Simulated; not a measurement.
# SmAs, r2SCAN: a self-consistent calculation at fixed positions

Program: an electronic-structure code (development build), plane waves with its own PAW datasets. The cell matches entry 9008714 of the Crystallography Open Database, at 1.015 times its volume per atom.

## Input

Lengths are in Å, energies in eV and positions fractional. Keys for the starting density, mixing and convergence are left out.

```yaml
crystal:
  lattice:
    - [0.0, 2.975304, 2.975304]
    - [2.975304, 0.0, 2.975304]
    - [2.975304, 2.975304, 0.0]
  atoms:
    - { symbol: Sm, position: [0.0, 0.0, 0.0] }
    - { symbol: As, position: [0.5, 0.5, 0.5] }
kpoints:
  mp_grid: { grid: [5, 5, 5], shift: [0.0, 0.0, 0.0] }
magnetization:
  spin_polarized: false
scf:
  occupations: { method: fermi_dirac }
  lower_state_search: "off"
hamiltonian:
  pseudopotentials: { kind: paw }
  xc: r2scan
basis:
  ecutwfc: 500
```

## Result

- Free energy: -13120.8131 eV per cell, -6560.4066 eV per atom (its zero depends on the PAW datasets)
- Energy extrapolated to zero smearing: -13120.7022 eV per cell
- Valence electrons: 31
- k-points at the start of the run: 10
- Spin: not polarised

Electrons near each atom are the smooth valence density's integral over a sphere (radii in Å: Sm 1.40, As 1.40). The spheres may overlap, only waves up to 11 Å⁻¹ are summed, and the values aren't ionic charges.

| Atom | Electrons |
|---|---|
| Sm 1 | 13.62 |
| As 2 | 14.27 |

Long-wave Fourier components of the smooth valence density, as its integral over the cell times exp(-iG·r), in electrons:

| h k l | d, Å | Re | Im |
|---|---|---|---|
| 1 1 1 | 3.436 | -1.32 | 0.00 |
| 0 0 1 | 3.436 | -1.32 | 0.00 |
| 0 1 0 | 3.436 | -1.32 | 0.00 |
| 1 0 0 | 3.436 | -1.32 | 0.00 |
| 0 1 1 | 2.975 | 18.6 | 0.00 |
| 1 0 1 | 2.975 | 18.6 | 0.00 |
| 1 1 0 | 2.975 | 18.6 | 0.00 |
| 1 2 1 | 2.104 | 13.0 | 0.00 |
| 2 1 1 | 2.104 | 13.0 | 0.00 |
| 0 1 -1 | 2.104 | 13.0 | 0.00 |
| 1 0 -1 | 2.104 | 13.0 | 0.00 |
| 1 1 2 | 2.104 | 13.0 | 0.00 |
| 1 -1 0 | 2.104 | 13.0 | 0.00 |
| 1 2 2 | 1.794 | -2.14 | 0.00 |

A later search on this cell and these settings reached a state 57 meV per atom lower, so the state above isn't the ground state.
